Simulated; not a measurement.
# Li4Si2Ba6Au8S8, PBE: a self-consistent calculation at fixed positions

Program: an electronic-structure code (development build), plane waves with its own PAW datasets. The cell is a stack of two films. It was generated, and needn't be a real material.

## Input

Lengths are in Å, energies in eV and positions fractional. Keys for the starting density, mixing and convergence are left out.

```yaml
crystal:
  lattice:
    - [6.681849, -0.012746, -0.001862]
    - [-0.008656, 4.512446, 0.01499]
    - [-0.006379, 0.075628, 22.893353]
  atoms:
    - { symbol: Li, position: [0.206784, 0.850687, 0.250031] }
    - { symbol: Li, position: [0.210642, 0.866821, 0.112324] }
    - { symbol: Li, position: [0.992581, 0.350262, 0.244231] }
    - { symbol: Li, position: [0.995898, 0.348865, 0.109296] }
    - { symbol: Si, position: [0.912591, 0.841812, 0.033335] }
    - { symbol: Si, position: [0.287995, 0.317528, 0.173969] }
    - { symbol: Ba, position: [0.708439, 0.848604, 0.187773] }
    - { symbol: Ba, position: [0.492599, 0.33015, 0.040535] }
    - { symbol: Ba, position: [0.629398, 0.035168, 0.394096] }
    - { symbol: Ba, position: [0.617517, 0.498611, 0.560327] }
    - { symbol: Ba, position: [0.633514, 0.037432, 0.729353] }
    - { symbol: Ba, position: [0.625798, 0.53677, 0.890729] }
    - { symbol: Au, position: [0.238982, 0.532115, 0.33925] }
    - { symbol: Au, position: [0.241372, 0.048052, 0.502176] }
    - { symbol: Au, position: [0.258801, 0.540341, 0.675502] }
    - { symbol: Au, position: [0.245725, 0.031169, 0.840924] }
    - { symbol: Au, position: [0.010611, 0.56309, 0.451846] }
    - { symbol: Au, position: [0.005662, 0.023568, 0.621669] }
    - { symbol: Au, position: [0.000339, 0.52506, 0.788504] }
    - { symbol: Au, position: [0.004238, 0.01071, 0.951584] }
    - { symbol: S, position: [0.882066, 0.552292, 0.340761] }
    - { symbol: S, position: [0.859135, 0.042487, 0.508958] }
    - { symbol: S, position: [0.879291, 0.542116, 0.674887] }
    - { symbol: S, position: [0.862191, 0.031379, 0.842849] }
    - { symbol: S, position: [0.378672, 0.549657, 0.452331] }
    - { symbol: S, position: [0.366459, 0.034759, 0.618101] }
    - { symbol: S, position: [0.37282, 0.552386, 0.783696] }
    - { symbol: S, position: [0.366897, 0.05904, 0.955676] }
kpoints:
  mp_grid: { grid: [3, 4, 1], shift: [0.0, 0.5, 0.0] }
magnetization:
  spin_polarized: false
scf:
  occupations: { method: fermi_dirac, width: 0.0837 }
  lower_state_search: "off"
hamiltonian:
  pseudopotentials: { kind: paw }
  xc: pbe
basis:
  ecutwfc: 420
```

## Result

- Free energy: -150210.7666 eV per cell, -5364.6702 eV per atom (its zero depends on the PAW datasets)
- Energy extrapolated to zero smearing: -150210.6801 eV per cell
- Valence electrons: 280
- k-points at the start of the run: 6
- Spin: not polarised

Electrons near each atom are the smooth valence density's integral over a sphere (radii in Å: Li 1.40, Si 1.40, Ba 1.40, Au 1.40, S 1.32). The spheres may overlap, only waves up to 11 Å⁻¹ are summed, and the values aren't ionic charges.

| Atom | Electrons |
|---|---|
| Li 1 | 2.65 |
| Li 2 | 2.75 |
| Li 3 | 2.75 |
| Li 4 | 2.74 |
| Si 5 | 3.54 |
| Si 6 | 3.07 |
| Ba 7 | 7.34 |
| Ba 8 | 7.53 |
| Ba 9 | 7.39 |
| Ba 10 | 7.44 |
| Ba 11 | 7.43 |
| Ba 12 | 7.43 |
| Au 13 | 17.82 |
| Au 14 | 17.77 |
| Au 15 | 17.80 |
| Au 16 | 17.76 |
| Au 17 | 17.79 |
| Au 18 | 17.81 |
| Au 19 | 17.78 |
| Au 20 | 18.06 |
| S 21 | 5.34 |
| S 22 | 5.32 |
| S 23 | 5.33 |
| S 24 | 5.37 |
| S 25 | 5.36 |
| S 26 | 5.36 |
| S 27 | 5.35 |
| S 28 | 5.50 |

Long-wave Fourier components of the smooth valence density, as its integral over the cell times exp(-iG·r), in electrons:

| h k l | d, Å | Re | Im |
|---|---|---|---|
| 0 0 1 | 22.893 | -34.9 | 51.5 |
| 0 0 2 | 11.447 | 8.97 | 25.0 |
| 0 0 3 | 7.631 | -5.78 | -5.29 |
| 1 0 0 | 6.682 | 46.9 | -47.7 |
| 1 0 -1 | 6.415 | -20.0 | 1.62 |
| 1 0 1 | 6.413 | 1.08 | 32.5 |
| 1 0 -2 | 5.772 | -6.81 | -6.80 |
| 1 0 2 | 5.769 | 13.2 | 12.0 |
| 0 0 4 | 5.723 | -7.37 | 8.80 |
| 1 0 -3 | 5.028 | 0.10 | -5.26 |
| 1 0 3 | 5.026 | -4.00 | 0.77 |
| 0 0 5 | 4.579 | 4.01 | -12.8 |
| 0 1 0 | 4.512 | 1.90 | 2.81 |
| 0 1 1 | 4.433 | 27.7 | 8.44 |

This state isn't known to be the ground state.
